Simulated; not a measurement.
# Si4Nd2Ru2, PBE: a self-consistent calculation at fixed positions

Program: an electronic-structure code (development build), plane waves with its own PAW datasets. The cell is strained, with displaced atoms. It was generated, and needn't be a real material.

## Input

Lengths are in Å, energies in eV and positions fractional. Keys for the starting density, mixing and convergence are left out.

```yaml
crystal:
  lattice:
    - [4.367889, 0.029413, 0.330412]
    - [0.026665, 4.218147, 0.012953]
    - [-1.112663, 0.014284, 7.911155]
  atoms:
    - { symbol: Si, position: [0.041639, 0.244252, 0.086675] }
    - { symbol: Si, position: [0.958519, 0.748853, 0.906451] }
    - { symbol: Si, position: [0.658263, 0.242854, 0.492301] }
    - { symbol: Si, position: [0.339529, 0.743582, 0.515555] }
    - { symbol: Nd, position: [0.411314, 0.259141, 0.799634] }
    - { symbol: Nd, position: [0.585087, 0.754412, 0.195679] }
    - { symbol: Ru, position: [0.101363, 0.246508, 0.390466] }
    - { symbol: Ru, position: [0.876553, 0.754238, 0.605781] }
kpoints:
  mp_grid: { grid: [4, 4, 3], shift: [0.5, 0.0, 0.0] }
magnetization:
  spin_polarized: true
scf:
  occupations: { method: fermi_dirac }
hamiltonian:
  pseudopotentials: { kind: paw }
  xc: pbe
basis:
  ecutwfc: 420
```

## Result

- Free energy: -28967.7062 eV per cell, -3620.9633 eV per atom (its zero depends on the PAW datasets)
- Energy extrapolated to zero smearing: -28967.5564 eV per cell
- Valence electrons: 76
- k-points at the start of the run: 24
- Spin: collinear
- Total spin moment of the cell: about 6.7 μB

Electrons near each atom are the smooth valence density's integral over a sphere (radii in Å: Si 1.40, Nd 1.40, Ru 1.40). The spheres may overlap, only waves up to 11 Å⁻¹ are summed, and the values aren't ionic charges. The spin moments are the program's own, from other spheres that don't overlap.

| Atom | Electrons | Spin moment, μB |
|---|---|---|
| Si 1 | 3.45 | -0.01 |
| Si 2 | 3.46 | -0.01 |
| Si 3 | 4.17 | 0.01 |
| Si 4 | 4.07 | 0.01 |
| Nd 5 | 11.63 | 3.10 |
| Nd 6 | 11.59 | 3.13 |
| Ru 7 | 15.49 | 0.00 |
| Ru 8 | 15.56 | 0.00 |

Long-wave Fourier components of the smooth valence density, as its integral over the cell times exp(-iG·r), in electrons:

| h k l | d, Å | Re | Im |
|---|---|---|---|
| 0 0 1 | 7.973 | -16.3 | 0.14 |
| 1 0 0 | 4.371 | 4.77 | 1.13 |
| 0 1 0 | 4.218 | 0.40 | 0.00 |
| 0 0 2 | 3.986 | -3.35 | -0.42 |
| 1 0 -1 | 3.941 | -12.3 | -0.23 |
| 0 1 1 | 3.736 | -1.31 | -0.67 |
| 1 0 1 | 3.733 | -14.7 | -1.78 |
| 0 1 -1 | 3.721 | 0.37 | 0.73 |
| 1 1 0 | 3.056 | -17.8 | -0.52 |
| 1 0 -2 | 3.044 | -3.86 | -0.63 |
| 1 -1 0 | 3.015 | 18.7 | 1.38 |
| 0 1 2 | 2.904 | 24.7 | 0.16 |
| 1 1 -1 | 2.894 | 25.3 | 0.52 |
| 0 1 -2 | 2.890 | -24.0 | 0.94 |

This state isn't known to be the ground state. An open f shell has many self-consistent states, and a run often ends in a higher one.
